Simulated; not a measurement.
# Ta2Al2O7, PBE: a self-consistent calculation at fixed positions

Program: an electronic-structure code (development build), plane waves with its own PAW datasets. The cell is a crystal's, with a point defect. It was generated, and needn't be a real material.

## Input

Lengths are in Å, energies in eV and positions fractional. Keys for the starting density, mixing and convergence are left out.

```yaml
crystal:
  lattice:
    - [0.043554, 3.756327, -0.036483]
    - [5.997811, -1.808178, 0.033824]
    - [1.933709, 0.082011, -6.187357]
  atoms:
    - { symbol: Ta, position: [0.108669, 0.216616, 0.770898] }
    - { symbol: Ta, position: [0.894621, 0.786013, 0.230648] }
    - { symbol: Al, position: [0.200328, 0.399025, 0.178729] }
    - { symbol: Al, position: [0.798105, 0.603026, 0.817694] }
    - { symbol: O, position: [0.854384, 0.716088, 0.526259] }
    - { symbol: O, position: [0.266945, 0.527688, 0.855073] }
    - { symbol: O, position: [0.731012, 0.473345, 0.138044] }
    - { symbol: O, position: [0.066958, 0.115201, 0.136895] }
    - { symbol: O, position: [0.944026, 0.884456, 0.864085] }
    - { symbol: O, position: [0.649461, 0.286365, 0.798972] }
    - { symbol: O, position: [0.362394, 0.724857, 0.197657] }
kpoints:
  mp_grid: { grid: [5, 3, 3], shift: [0.0, 0.0, 0.0] }
magnetization:
  spin_polarized: false
scf:
  occupations: { method: fermi_dirac }
  lower_state_search: "off"
hamiltonian:
  pseudopotentials: { kind: paw }
  xc: pbe
basis:
  ecutwfc: 420
```

## Result

- Free energy: -24922.1556 eV per cell, -2265.6505 eV per atom (its zero depends on the PAW datasets)
- Energy extrapolated to zero smearing: -24922.1139 eV per cell
- Valence electrons: 74
- k-points at the start of the run: 23
- Spin: not polarised

Electrons near each atom are the smooth valence density's integral over a sphere (radii in Å: Ta 1.40, Al 1.40, O 0.95). The spheres may overlap, only waves up to 11 Å⁻¹ are summed, and the values aren't ionic charges.

| Atom | Electrons |
|---|---|
| Ta 1 | 11.64 |
| Ta 2 | 12.12 |
| Al 3 | 3.27 |
| Al 4 | 3.95 |
| O 5 | 5.82 |
| O 6 | 5.86 |
| O 7 | 5.85 |
| O 8 | 5.85 |
| O 9 | 5.85 |
| O 10 | 5.89 |
| O 11 | 5.89 |

Long-wave Fourier components of the smooth valence density, as its integral over the cell times exp(-iG·r), in electrons:

| h k l | d, Å | Re | Im |
|---|---|---|---|
| 0 0 1 | 6.191 | 16.6 | 1.08 |
| 0 1 0 | 5.750 | -4.43 | 5.48 |
| 0 1 1 | 5.017 | 17.8 | -6.02 |
| 0 1 -1 | 3.703 | -17.3 | -3.89 |
| 1 0 0 | 3.587 | 17.5 | 3.63 |
| 1 -1 0 | 3.552 | 17.9 | -4.04 |
| 1 0 1 | 3.264 | 6.44 | -3.01 |
| 1 -1 -1 | 3.183 | 7.18 | 2.91 |
| 0 1 2 | 3.140 | 1.21 | 4.40 |
| 0 0 2 | 3.096 | -19.4 | -1.49 |
| 1 -1 1 | 2.989 | -3.14 | 3.39 |
| 1 0 -1 | 2.965 | -2.59 | -4.22 |
| 0 2 1 | 2.963 | 4.95 | 1.47 |
| 0 2 0 | 2.875 | -13.8 | -1.09 |

This state isn't known to be the ground state.
